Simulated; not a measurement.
# Er2Mn2As2F2, r2SCAN: a self-consistent calculation at fixed positions

Program: an electronic-structure code (development build), plane waves with its own PAW datasets. The cell is a known structure type with other elements put in, then strained and with its atoms displaced. It was generated, and needn't be a real material.

## Input

Lengths are in Å, energies in eV and positions fractional. Keys for the starting density, mixing and convergence are left out.

```yaml
crystal:
  lattice:
    - [3.8661, 0.067257, -0.054352]
    - [0.067257, 3.938674, 0.05486]
    - [-0.12074, 0.121868, 8.408705]
  atoms:
    - { symbol: Er, position: [0.495764, 0.969686, 0.165435] }
    - { symbol: Er, position: [0.986919, 0.49621, 0.821791] }
    - { symbol: Mn, position: [0.004338, 0.007699, 0.487715] }
    - { symbol: Mn, position: [0.501258, 0.517974, 0.497977] }
    - { symbol: As, position: [0.021844, 0.521789, 0.345357] }
    - { symbol: As, position: [0.494914, 0.973133, 0.647981] }
    - { symbol: F, position: [0.980297, 0.010408, 0.005151] }
    - { symbol: F, position: [0.528303, 0.485724, 0.988569] }
kpoints:
  mp_grid: { grid: [5, 5, 2], shift: [0.5, 0.5, 0.5] }
magnetization:
  spin_polarized: false
scf:
  occupations: { method: gaussian, width: 0.025 }
  lower_state_search: standard
hamiltonian:
  pseudopotentials: { kind: paw }
  xc: r2scan
basis:
  ecutwfc: 500
```

## Result

- Free energy: -43357.9183 eV per cell, -5419.7398 eV per atom (its zero depends on the PAW datasets)
- Energy extrapolated to zero smearing: -43357.9068 eV per cell
- Valence electrons: 118
- k-points at the start of the run: 25
- Spin: not polarised

Electrons near each atom are the smooth valence density's integral over a sphere (radii in Å: Er 1.40, Mn 1.40, As 1.40, F 0.96). The spheres may overlap, only waves up to 11 Å⁻¹ are summed, and the values aren't ionic charges.

| Atom | Electrons |
|---|---|
| Er 1 | 19.94 |
| Er 2 | 19.94 |
| Mn 3 | 15.03 |
| Mn 4 | 15.08 |
| As 5 | 14.70 |
| As 6 | 14.64 |
| F 7 | 6.76 |
| F 8 | 6.76 |

Long-wave Fourier components of the smooth valence density, as its integral over the cell times exp(-iG·r), in electrons:

| h k l | d, Å | Re | Im |
|---|---|---|---|
| 0 0 1 | 8.403 | -12.0 | -0.58 |
| 0 0 2 | 4.202 | 9.73 | 0.81 |
| 0 1 0 | 3.936 | -0.28 | 6.25 |
| 1 0 0 | 3.863 | -0.11 | 0.57 |
| 0 1 1 | 3.605 | 3.41 | -13.8 |
| 1 0 -1 | 3.550 | 2.00 | -5.29 |
| 0 1 -1 | 3.525 | -2.09 | 9.09 |
| 1 0 1 | 3.472 | -3.21 | 12.1 |
| 0 1 2 | 2.915 | 5.87 | -44.0 |
| 1 0 -2 | 2.886 | -2.30 | -40.7 |
| 0 1 -2 | 2.832 | -0.25 | 38.7 |
| 1 1 0 | 2.807 | -15.8 | -5.95 |
| 1 0 2 | 2.803 | -2.93 | 42.7 |
| 0 0 3 | 2.801 | -18.3 | -4.23 |

This state isn't known to be the ground state.
